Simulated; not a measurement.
# C4O4, r2SCAN: a self-consistent calculation at fixed positions

Program: an electronic-structure code (development build), plane waves with its own PAW datasets. The cell is strained, with displaced atoms. It was generated, and needn't be a real material.

## Input

Lengths are in Å, energies in eV and positions fractional. Keys for the starting density, mixing and convergence are left out.

```yaml
crystal:
  lattice:
    - [5.5245029, 0.0249391, -0.00866872]
    - [0.0249391, 5.66514773, -0.03602413]
    - [-0.00866872, -0.03602413, 5.62157767]
  atoms:
    - { symbol: C, position: [0.95805267, 0.96125721, 0.94893837] }
    - { symbol: C, position: [0.53609722, 0.03438022, 0.44638204] }
    - { symbol: C, position: [0.46490418, 0.5558672, 0.04802693] }
    - { symbol: C, position: [0.05408023, 0.46871659, 0.541892] }
    - { symbol: O, position: [0.06884104, 0.06765013, 0.06806047] }
    - { symbol: O, position: [0.43444937, 0.93515159, 0.56371878] }
    - { symbol: O, position: [0.56493314, 0.44179666, 0.94598103] }
    - { symbol: O, position: [0.92765248, 0.56579278, 0.42674849] }
kpoints:
  mp_grid: { grid: [3, 3, 3], shift: [0.0, 0.0, 0.5] }
magnetization:
  spin_polarized: false
scf:
  occupations: { method: fermi_dirac, width: 0.0359 }
  lower_state_search: "off"
hamiltonian:
  pseudopotentials: { kind: paw }
  xc: r2scan
basis:
  ecutwfc: 500
```

## Result

- Free energy: -3271.8815 eV per cell, -408.9852 eV per atom (its zero depends on the PAW datasets)
- Energy extrapolated to zero smearing: -3271.8815 eV per cell
- Valence electrons: 40
- k-points at the start of the run: 14
- Spin: not polarised

Electrons near each atom are the smooth valence density's integral over a sphere (radii in Å: C 1.06, O 0.95). The spheres may overlap, only waves up to 11 Å⁻¹ are summed, and the values aren't ionic charges.

| Atom | Electrons |
|---|---|
| C 1 | 4.99 |
| C 2 | 5.27 |
| C 3 | 5.42 |
| C 4 | 4.91 |
| O 5 | 6.10 |
| O 6 | 6.20 |
| O 7 | 6.25 |
| O 8 | 6.07 |

Long-wave Fourier components of the smooth valence density, as its integral over the cell times exp(-iG·r), in electrons:

| h k l | d, Å | Re | Im |
|---|---|---|---|
| 0 1 0 | 5.665 | -0.01 | 0.75 |
| 0 0 1 | 5.621 | 0.19 | -0.95 |
| 1 0 0 | 5.524 | -0.35 | -0.13 |
| 0 1 -1 | 4.016 | -0.14 | -4.76 |
| 1 1 0 | 3.973 | -0.20 | -5.06 |
| 0 1 1 | 3.965 | -0.40 | -3.99 |
| 1 0 -1 | 3.946 | -0.30 | 3.99 |
| 1 -1 0 | 3.938 | 0.28 | -4.15 |
| 1 0 1 | 3.934 | 0.25 | -3.52 |
| 1 1 -1 | 3.261 | 22.7 | -1.60 |
| 1 -1 1 | 3.235 | 21.7 | -0.49 |
| 1 1 1 | 3.227 | 21.8 | 0.38 |
| 1 -1 -1 | 3.215 | 22.5 | 0.87 |
| 0 2 0 | 2.832 | 18.5 | -0.83 |

This state isn't known to be the ground state.
